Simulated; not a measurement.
# Ag2Sb2Ba2, PBE: a self-consistent calculation at fixed positions

Program: an electronic-structure code (development build), plane waves with its own PAW datasets. The cell is disordered. It was generated, and needn't be a real material.

## Input

Lengths are in Å, energies in eV and positions fractional. Keys for the starting density, mixing and convergence are left out.

```yaml
crystal:
  lattice:
    - [6.543105, 0.400957, 0.215292]
    - [0.722092, 5.220833, -0.593704]
    - [2.053462, -0.8931, 6.332903]
  atoms:
    - { symbol: Ag, position: [0.375986, 0.02935, 0.684774] }
    - { symbol: Ag, position: [0.066539, 0.554412, 0.131307] }
    - { symbol: Sb, position: [0.420647, 0.865703, 0.064788] }
    - { symbol: Sb, position: [0.06503, 0.004523, 0.446163] }
    - { symbol: Ba, position: [0.915263, 0.602098, 0.711752] }
    - { symbol: Ba, position: [0.573243, 0.39547, 0.335627] }
kpoints:
  mp_grid: { grid: [3, 4, 3], shift: [0.5, 0.0, 0.0] }
magnetization:
  spin_polarized: false
scf:
  occupations: { method: fermi_dirac }
  lower_state_search: "off"
hamiltonian:
  pseudopotentials: { kind: paw }
  xc: pbe
basis:
  ecutwfc: 420
```

## Result

- Free energy: -40050.1721 eV per cell, -6675.0287 eV per atom (its zero depends on the PAW datasets)
- Energy extrapolated to zero smearing: -40050.1311 eV per cell
- Valence electrons: 88
- k-points at the start of the run: 19
- Spin: not polarised

Electrons near each atom are the smooth valence density's integral over a sphere (radii in Å: Ag 1.40, Sb 1.40, Ba 1.40). The spheres may overlap, only waves up to 11 Å⁻¹ are summed, and the values aren't ionic charges.

| Atom | Electrons |
|---|---|
| Ag 1 | 17.94 |
| Ag 2 | 17.97 |
| Sb 3 | 13.17 |
| Sb 4 | 13.24 |
| Ba 5 | 7.45 |
| Ba 6 | 7.35 |

Long-wave Fourier components of the smooth valence density, as the integral over the cell of the density times exp(-iG·r), in electrons:

| h k l | d, Å | Re | Im |
|---|---|---|---|
| 0 0 1 | 6.096 | -0.98 | -5.50 |
| 1 0 0 | 5.955 | 3.74 | -23.2 |
| 1 0 1 | 5.407 | -3.17 | -13.6 |
| 0 1 0 | 5.000 | 10.6 | 11.2 |
| 0 1 -1 | 4.533 | -20.0 | -3.56 |
| 1 1 0 | 4.489 | -16.8 | -12.4 |
| 1 1 1 | 3.679 | -5.13 | -9.61 |
| 1 -1 1 | 3.663 | -12.6 | 15.6 |
| 1 0 -1 | 3.627 | -4.55 | 8.90 |
| 1 1 -1 | 3.553 | -23.6 | 17.4 |
| 0 1 1 | 3.426 | -11.3 | 27.6 |
| 1 -1 0 | 3.395 | -21.4 | -18.1 |
| 1 0 2 | 3.261 | -8.46 | -0.28 |
| 2 0 1 | 3.196 | -21.3 | -8.27 |

This state isn't known to be the ground state.
